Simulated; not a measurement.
# Se4In2Cd, PBE: a self-consistent calculation at fixed positions

Program: an electronic-structure code (development build), plane waves with its own PAW datasets. The cell is a known structure type with other elements put in, then strained and with its atoms displaced. It was generated, and needn't be a real material.

## Input

Lengths are in Å, energies in eV and positions fractional. Keys for the starting density, mixing and convergence are left out.

```yaml
crystal:
  lattice:
    - [4.185939, -0.153909, -0.010729]
    - [-2.226259, 3.790202, 0.107399]
    - [-0.034874, 0.382951, 13.342761]
  atoms:
    - { symbol: Se, position: [0.996664, 0.994969, 0.341957] }
    - { symbol: Se, position: [0.339079, 0.674461, 0.100376] }
    - { symbol: In, position: [0.333601, 0.674492, 0.28334] }
    - { symbol: In, position: [0.330268, 0.668658, 0.805766] }
    - { symbol: Cd, position: [0.009633, 0.009393, 0.537467] }
    - { symbol: Se, position: [0.660171, 0.338546, 0.921927] }
    - { symbol: Se, position: [0.316368, 0.654063, 0.609969] }
kpoints:
  mp_grid: { grid: [5, 5, 2], shift: [0.0, 0.0, 0.5] }
magnetization:
  spin_polarized: false
scf:
  occupations: { method: fermi_dirac, width: 0.0122 }
  lower_state_search: "off"
hamiltonian:
  pseudopotentials: { kind: paw }
  xc: pbe
basis:
  ecutwfc: 420
```

## Result

- Free energy: -41327.7370 eV per cell, -5903.9624 eV per atom (its zero depends on the PAW datasets)
- Energy extrapolated to zero smearing: -41327.7357 eV per cell
- Valence electrons: 110
- k-points at the start of the run: 25
- Spin: not polarised

Electrons near each atom are the smooth valence density's integral over a sphere (radii in Å: Se 1.40, In 1.40, Cd 1.40). The spheres may overlap, only waves up to 11 Å⁻¹ are summed, and the values aren't ionic charges.

| Atom | Electrons |
|---|---|
| Se 1 | 15.19 |
| Se 2 | 14.84 |
| In 3 | 11.64 |
| In 4 | 11.31 |
| Cd 5 | 18.80 |
| Se 6 | 14.73 |
| Se 7 | 15.11 |

Long-wave Fourier components of the smooth valence density, as its integral over the cell times exp(-iG·r), in electrons:

| h k l | d, Å | Re | Im |
|---|---|---|---|
| 0 0 1 | 13.327 | -11.3 | -0.96 |
| 0 0 2 | 6.664 | 6.72 | 0.68 |
| 0 0 3 | 4.442 | 1.09 | 23.6 |
| 1 -1 0 | 3.757 | 0.04 | 24.9 |
| 0 1 0 | 3.701 | 0.07 | 25.6 |
| 1 -1 -1 | 3.645 | -31.4 | 1.18 |
| 0 1 1 | 3.619 | -20.7 | -17.4 |
| 1 -1 1 | 3.587 | -21.6 | -17.3 |
| 1 0 0 | 3.531 | 0.82 | -26.5 |
| 0 1 -1 | 3.516 | -31.9 | 4.41 |
| 1 0 1 | 3.434 | -31.5 | 0.19 |
| 1 0 -1 | 3.392 | -24.3 | 17.2 |
| 0 0 4 | 3.332 | -17.5 | -34.6 |
| 1 -1 -2 | 3.316 | -10.9 | -19.4 |

This state isn't known to be the ground state.
